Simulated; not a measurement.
# ZnNiCu2, PBE: a self-consistent calculation at fixed positions

Program: an electronic-structure code (development build), plane waves with its own PAW datasets. The cell matches entry 2310325 of the Crystallography Open Database, at 1.043 times its volume per atom.

## Input

Lengths are in Å, energies in eV and positions fractional. Keys for the starting density, mixing and convergence are left out.

```yaml
crystal:
  lattice:
    - [3.686756, 0.0, 0.0]
    - [0.0, 3.686756, 0.0]
    - [0.0, 0.0, 3.686756]
  atoms:
    - { symbol: Zn, position: [0.5, 0.5, 0.0] }
    - { symbol: Ni, position: [0.0, 0.0, 0.0] }
    - { symbol: Cu, position: [0.0, 0.5, 0.5] }
    - { symbol: Cu, position: [0.5, 0.0, 0.5] }
kpoints:
  mp_grid: { grid: [5, 5, 5], shift: [0.0, 0.0, 0.0] }
magnetization:
  spin_polarized: false
scf:
  occupations: { method: fermi_dirac, width: 0.0346 }
  lower_state_search: "off"
hamiltonian:
  pseudopotentials: { kind: paw }
  xc: pbe
basis:
  ecutwfc: 420
```

## Result

- Free energy: -22409.5153 eV per cell, -5602.3788 eV per atom (its zero depends on the PAW datasets)
- Energy extrapolated to zero smearing: -22409.5106 eV per cell
- Valence electrons: 68
- k-points at the start of the run: 18
- Spin: not polarised

Electrons near each atom are the smooth valence density's integral over a sphere (radii in Å: Zn 1.40, Ni 1.38, Cu 1.40). The spheres may overlap, only waves up to 11 Å⁻¹ are summed, and the values aren't ionic charges.

| Atom | Electrons |
|---|---|
| Zn 1 | 11.53 |
| Ni 2 | 17.65 |
| Cu 3 | 18.72 |
| Cu 4 | 18.72 |

Long-wave Fourier components of the smooth valence density, as its integral over the cell times exp(-iG·r), in electrons:

| h k l | d, Å | Re | Im |
|---|---|---|---|
| 0 0 1 | 3.687 | -7.41 | 0.00 |
| 0 1 0 | 3.687 | 5.53 | 0.00 |
| 1 0 0 | 3.687 | 5.53 | 0.00 |
| 0 1 1 | 2.607 | 4.87 | 0.00 |
| 0 1 -1 | 2.607 | 4.87 | 0.00 |
| 1 0 1 | 2.607 | 4.87 | 0.00 |
| 1 0 -1 | 2.607 | 4.87 | 0.00 |
| 1 1 0 | 2.607 | -6.76 | 0.00 |
| 1 -1 0 | 2.607 | -6.76 | 0.00 |
| 1 1 1 | 2.128 | 41.4 | 0.00 |
| 1 1 -1 | 2.128 | 41.4 | 0.00 |
| 1 -1 1 | 2.128 | 41.4 | 0.00 |
| 1 -1 -1 | 2.128 | 41.4 | 0.00 |
| 0 0 2 | 1.843 | 36.9 | 0.00 |

This state isn't known to be the ground state.
